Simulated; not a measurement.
# Ni2Ti, a composed functional: a self-consistent calculation at fixed positions

Program: an electronic-structure code (development build), plane waves with its own PAW datasets. The cell is a known structure type with other elements put in, then strained and with its atoms displaced. It was generated, and needn't be a real material.

## Input

Lengths are in Å, energies in eV and positions fractional. Keys for the starting density, mixing and convergence are left out.

```yaml
crystal:
  lattice:
    - [0.002542, 3.058611, 0.077904]
    - [3.134656, 0.002542, -0.011259]
    - [1.582708, 1.432949, -3.715693]
  atoms:
    - { symbol: Ni, position: [0.336809, 0.322388, 0.347133] }
    - { symbol: Ni, position: [0.660129, 0.668802, 0.665304] }
    - { symbol: Ti, position: [0.995429, 0.006088, 0.997957] }
kpoints:
  mp_grid: { grid: [4, 4, 3], shift: [0, 0, 0] }
magnetization:
  spin_polarized: false
scf:
  occupations: { method: fermi_dirac }
hamiltonian:
  pseudopotentials: { kind: paw }
  xc: { exchange: pbe, correlation: pbe, exx: { coeff: 0.054 } }
basis:
  ecutwfc: 420
```

## Result

The hybrid ran on the mesh above. Its free energy and density were then corrected to a 6×6×5 mesh, by adding the change that a PBE run showed between the two meshes.

- Free energy: -14179.1627 eV per cell, -4726.3876 eV per atom (its zero depends on the PAW datasets)
- Valence electrons: 48
- k-points at the start of the run: 26
- Spin: not polarised

Electrons near each atom are the smooth valence density's integral over a sphere (radii in Å: Ni 1.38, Ti 1.40). The spheres may overlap, only waves up to 11 Å⁻¹ are summed, and the values aren't ionic charges.

| Atom | Electrons |
|---|---|
| Ni 1 | 18.02 |
| Ni 2 | 18.04 |
| Ti 3 | 11.26 |

Long-wave Fourier components of the smooth valence density, as its integral over the cell times exp(-iG·r), in electrons:

| h k l | d, Å | Re | Im |
|---|---|---|---|
| 0 0 1 | 3.745 | -7.60 | 0.74 |
| 0 1 1 | 2.899 | -6.20 | -0.03 |
| 0 1 0 | 2.884 | -5.39 | -0.62 |
| 1 0 0 | 2.882 | -7.07 | 0.07 |
| 1 0 1 | 2.780 | -4.48 | 0.62 |
| 1 1 1 | 2.190 | 27.8 | -0.02 |
| 1 -1 0 | 2.186 | 27.7 | -0.05 |
| 1 0 -1 | 1.984 | 25.4 | 1.09 |
| 0 1 2 | 1.960 | 25.1 | -1.10 |
| 0 1 -1 | 1.946 | 24.9 | 1.13 |
| 1 -1 -1 | 1.923 | -5.12 | 0.04 |
| 1 1 0 | 1.917 | -5.70 | -0.43 |
| 1 0 2 | 1.886 | 24.0 | -1.11 |
| 0 0 2 | 1.873 | -3.85 | 0.76 |

This state isn't known to be the ground state.
